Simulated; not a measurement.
# O6TlYSr2, r2SCANh: a self-consistent calculation at fixed positions

Program: an electronic-structure code (development build), plane waves with its own PAW datasets. The cell is a known structure type with other elements put in, at an estimated volume. It was generated, and needn't be a real material.

## Input

Lengths are in Å, energies in eV and positions fractional. Keys for the starting density, mixing and convergence are left out.

```yaml
crystal:
  lattice:
    - [0.0, 5.937985, 0.0]
    - [5.937985, 0.0, 0.0]
    - [2.968993, 2.968993, -4.224204]
  atoms:
    - { symbol: O, position: [0.2426, 0.2426, 0.5148] }
    - { symbol: O, position: [0.7574, 0.7574, 0.4852] }
    - { symbol: Tl, position: [0.5, 0.5, 0.0] }
    - { symbol: "Y", position: [0.0, 0.0, 0.0] }
    - { symbol: Sr, position: [0.75, 0.25, 0.5] }
    - { symbol: Sr, position: [0.25, 0.75, 0.5] }
    - { symbol: O, position: [0.2187, 0.2689, 0.0] }
    - { symbol: O, position: [0.2689, 0.7813, 0.0] }
    - { symbol: O, position: [0.7813, 0.7311, 0.0] }
    - { symbol: O, position: [0.7311, 0.2187, 0.0] }
kpoints:
  mp_grid: { grid: [2, 2, 3], shift: [0, 0, 0] }
magnetization:
  spin_polarized: false
scf:
  occupations: { method: fermi_dirac }
hamiltonian:
  pseudopotentials: { kind: paw }
  xc: r2scanh
basis:
  ecutwfc: 500
```

## Result

The hybrid ran on the mesh above. Its free energy and density were then corrected to a 4×4×4 mesh, by adding the change that an r2SCAN run showed between the two meshes.

- Free energy: -25842.0656 eV per cell, -2584.2066 eV per atom (its zero depends on the PAW datasets)
- Valence electrons: 80
- k-points at the start of the run: 8
- Spin: not polarised

Electrons near each atom are the smooth valence density's integral over a sphere (radii in Å: O 0.95, Tl 1.40, Y 1.40, Sr 1.40). The spheres may overlap, only waves up to 11 Å⁻¹ are summed, and the values aren't ionic charges.

| Atom | Electrons |
|---|---|
| O 1 | 5.66 |
| O 2 | 5.66 |
| Tl 3 | 11.51 |
| Y 4 | 9.83 |
| Sr 5 | 7.91 |
| Sr 6 | 7.91 |
| O 7 | 5.67 |
| O 8 | 5.67 |
| O 9 | 5.67 |
| O 10 | 5.67 |

Long-wave Fourier components of the smooth valence density, as its integral over the cell times exp(-iG·r), in electrons:

| h k l | d, Å | Re | Im |
|---|---|---|---|
| 0 1 0 | 4.858 | -0.48 | 0.00 |
| 0 1 1 | 4.858 | -0.48 | 0.00 |
| 1 0 0 | 4.858 | -0.48 | 0.00 |
| 1 0 1 | 4.858 | -0.48 | 0.00 |
| 0 0 1 | 4.224 | 14.3 | 0.00 |
| 1 1 1 | 4.199 | 13.6 | 0.00 |
| 1 -1 0 | 4.199 | 13.6 | 0.00 |
| 1 1 0 | 2.978 | 11.7 | 0.00 |
| 1 1 2 | 2.978 | 11.7 | 0.00 |
| 1 -1 1 | 2.978 | 11.7 | 0.00 |
| 1 -1 -1 | 2.978 | 11.7 | 0.00 |
| 0 2 1 | 2.969 | 13.0 | 0.00 |
| 2 0 1 | 2.969 | 13.0 | 0.00 |
| 0 1 2 | 2.545 | -1.88 | 0.00 |

This state isn't known to be the ground state.
